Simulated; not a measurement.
# F6CaPbPLiS4Co, PBEsol +U: a self-consistent calculation at fixed positions

Program: an electronic-structure code (development build), plane waves with its own PAW datasets. The cell is a stack of two films. It was generated, and needn't be a real material.

## Input

Lengths are in Å, energies in eV and positions fractional. Keys for the starting density, mixing and convergence are left out.

```yaml
crystal:
  lattice:
    - [5.923512, 0.009147, 0.061098]
    - [2.831144, 5.088518, 0.065584]
    - [0.108184, 0.075808, 11.123207]
  atoms:
    - { symbol: F, position: [0.483494, 0.094371, 0.0606] }
    - { symbol: F, position: [0.151152, 0.252045, 0.291843] }
    - { symbol: F, position: [0.160122, 0.760593, 0.292526] }
    - { symbol: F, position: [0.486543, 0.576055, 0.062694] }
    - { symbol: F, position: [0.656258, 0.75541, 0.291623] }
    - { symbol: F, position: [0.949656, 0.112513, 0.052313] }
    - { symbol: Ca, position: [0.991067, 0.59268, 0.414984] }
    - { symbol: Pb, position: [0.317505, 0.925747, 0.183739] }
    - { symbol: P, position: [0.230889, 0.988942, 0.597696] }
    - { symbol: Li, position: [0.87041, 0.670889, 0.713577] }
    - { symbol: S, position: [0.839863, 0.47209, 0.903968] }
    - { symbol: S, position: [0.924439, 0.364398, 0.555836] }
    - { symbol: S, position: [0.50496, 0.075547, 0.646035] }
    - { symbol: S, position: [0.196408, 0.794461, 0.752468] }
    - { symbol: Co, position: [0.154482, 0.026448, 0.932795] }
kpoints:
  mp_grid: { grid: [4, 4, 2], shift: [0.5, 0.5, 0.0] }
magnetization:
  spin_polarized: true
scf:
  occupations: { method: cold, width: 0.0468 }
hamiltonian:
  pseudopotentials: { kind: paw }
  xc: pbesol
  hubbard:
    projectors: all-electron-ortho-atomic
    sites: [{ species: Co, l: d, u_eff: 5.55 }]
basis:
  ecutwfc: 420
```

## Result

- Free energy: -27923.9980 eV per cell, -1861.5999 eV per atom (its zero depends on the PAW datasets)
- Energy extrapolated to zero smearing: -27923.9985 eV per cell
- Valence electrons: 115
- k-points at the start of the run: 16
- Spin: collinear
- Total spin moment of the cell: about 3.5 μB

Electrons near each atom are the smooth valence density's integral over a sphere (radii in Å: F 0.96, Ca 1.40, Pb 1.40, P 1.39, Li 1.40, S 1.32, Co 1.39). The spheres may overlap, only waves up to 11 Å⁻¹ are summed, and the values aren't ionic charges. The spin moments are the program's own, from other spheres that don't overlap.

| Atom | Electrons | Spin moment, μB |
|---|---|---|
| F 1 | 6.59 | -0.03 |
| F 2 | 6.70 | -0.02 |
| F 3 | 6.73 | -0.03 |
| F 4 | 6.56 | 0.04 |
| F 5 | 6.69 | -0.01 |
| F 6 | 6.75 | 0.10 |
| Ca 7 | 8.84 | 0.00 |
| Pb 8 | 12.11 | -0.02 |
| P 9 | 5.08 | -0.07 |
| Li 10 | 2.90 | 0.01 |
| S 11 | 4.94 | 0.75 |
| S 12 | 5.58 | -0.03 |
| S 13 | 5.39 | -0.09 |
| S 14 | 5.38 | 0.00 |
| Co 15 | 16.79 | 2.24 |

Eigenvalues of the Hubbard occupation matrices (spin up; spin down):

- Co 15 3d: 0.98 0.99 0.99 1.00 1.00; 0.05 0.08 0.24 0.96 0.99

Long-wave Fourier components of the smooth valence density, as its integral over the cell times exp(-iG·r), in electrons:

| h k l | d, Å | Re | Im |
|---|---|---|---|
| 0 0 1 | 11.121 | 17.8 | -16.8 |
| 0 0 2 | 5.560 | 2.25 | -0.83 |
| 1 0 0 | 5.172 | 14.0 | -26.0 |
| 0 1 0 | 5.084 | 22.8 | 8.42 |
| 1 1 0 | 5.063 | -2.81 | -34.9 |
| 1 0 1 | 4.709 | -14.2 | -4.57 |
| 1 0 -1 | 4.670 | -0.56 | -15.0 |
| 1 1 1 | 4.651 | 16.9 | -11.7 |
| 0 1 1 | 4.648 | 29.6 | -6.47 |
| 0 1 -1 | 4.599 | 12.1 | -7.37 |
| 1 1 -1 | 4.566 | 23.7 | -24.3 |
| 1 0 2 | 3.807 | 7.20 | 30.0 |
| 1 1 2 | 3.790 | 8.50 | -8.66 |
| 0 1 2 | 3.778 | -5.37 | -27.6 |

This state isn't known to be the ground state.
